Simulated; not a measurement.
# B6K2H6, LDA: a self-consistent calculation at fixed positions

Program: an electronic-structure code (development build), plane waves with its own PAW datasets. The cell is strained, with displaced atoms. It was generated, and needn't be a real material.

## Input

Lengths are in Å, energies in eV and positions fractional. Keys for the starting density, mixing and convergence are left out.

```yaml
crystal:
  lattice:
    - [0.09394, 4.352016, 4.369964]
    - [4.397689, 0.067712, 4.396192]
    - [4.436568, 4.417123, 0.028833]
  atoms:
    - { symbol: B, position: [0.856418, 0.123508, 0.155245] }
    - { symbol: B, position: [0.168543, 0.84421, 0.129238] }
    - { symbol: B, position: [0.122274, 0.880881, 0.838201] }
    - { symbol: B, position: [0.86963, 0.117137, 0.863547] }
    - { symbol: B, position: [0.162711, 0.121558, 0.869717] }
    - { symbol: B, position: [0.870573, 0.843455, 0.148211] }
    - { symbol: K, position: [0.250672, 0.241374, 0.253864] }
    - { symbol: K, position: [0.741933, 0.748509, 0.744377] }
    - { symbol: H, position: [0.74267, 0.27115, 0.251956] }
    - { symbol: H, position: [0.261375, 0.73411, 0.254673] }
    - { symbol: H, position: [0.277688, 0.746912, 0.747584] }
    - { symbol: H, position: [0.745116, 0.24092, 0.756042] }
    - { symbol: H, position: [0.260795, 0.264904, 0.730858] }
    - { symbol: H, position: [0.727756, 0.733678, 0.266609] }
kpoints:
  mp_grid: { grid: [4, 4, 4], shift: [0.0, 0.0, 0.0] }
magnetization:
  spin_polarized: false
scf:
  occupations: { method: cold, width: 0.1476 }
  lower_state_search: "off"
hamiltonian:
  pseudopotentials: { kind: paw }
  xc: lda
basis:
  ecutwfc: 420
```

## Result

- Free energy: -3984.5891 eV per cell, -284.6135 eV per atom (its zero depends on the PAW datasets)
- Energy extrapolated to zero smearing: -3984.5891 eV per cell
- Valence electrons: 42
- k-points at the start of the run: 36
- Spin: not polarised

Electrons near each atom are the smooth valence density's integral over a sphere (radii in Å: B 1.15, K 1.40, H 0.66). The spheres may overlap, only waves up to 11 Å⁻¹ are summed, and the values aren't ionic charges.

| Atom | Electrons |
|---|---|
| B 1 | 3.57 |
| B 2 | 3.76 |
| B 3 | 3.95 |
| B 4 | 3.97 |
| B 5 | 3.65 |
| B 6 | 3.66 |
| K 7 | 7.82 |
| K 8 | 7.82 |
| H 9 | 0.86 |
| H 10 | 0.98 |
| H 11 | 0.92 |
| H 12 | 0.93 |
| H 13 | 0.87 |
| H 14 | 0.83 |

Long-wave Fourier components of the smooth valence density, as its integral over the cell times exp(-iG·r), in electrons:

| h k l | d, Å | Re | Im |
|---|---|---|---|
| 1 1 1 | 5.111 | 8.90 | 0.15 |
| 0 0 1 | 5.067 | 8.07 | -0.03 |
| 0 1 0 | 5.006 | 9.35 | 0.66 |
| 1 0 0 | 4.966 | 7.79 | -0.43 |
| 1 1 0 | 4.368 | -3.70 | -0.67 |
| 0 1 1 | 4.368 | -3.63 | 0.56 |
| 1 0 1 | 4.349 | -3.79 | -0.54 |
| 1 1 2 | 3.130 | 10.3 | 0.48 |
| 1 2 1 | 3.108 | 11.0 | 1.69 |
| 2 1 1 | 3.083 | 10.1 | 1.19 |
| 0 1 -1 | 3.082 | 10.8 | -0.26 |
| 1 0 -1 | 3.070 | 10.4 | -0.23 |
| 1 -1 0 | 3.036 | 10.8 | -0.38 |
| 1 2 2 | 2.665 | 0.33 | -0.01 |

This state isn't known to be the ground state.
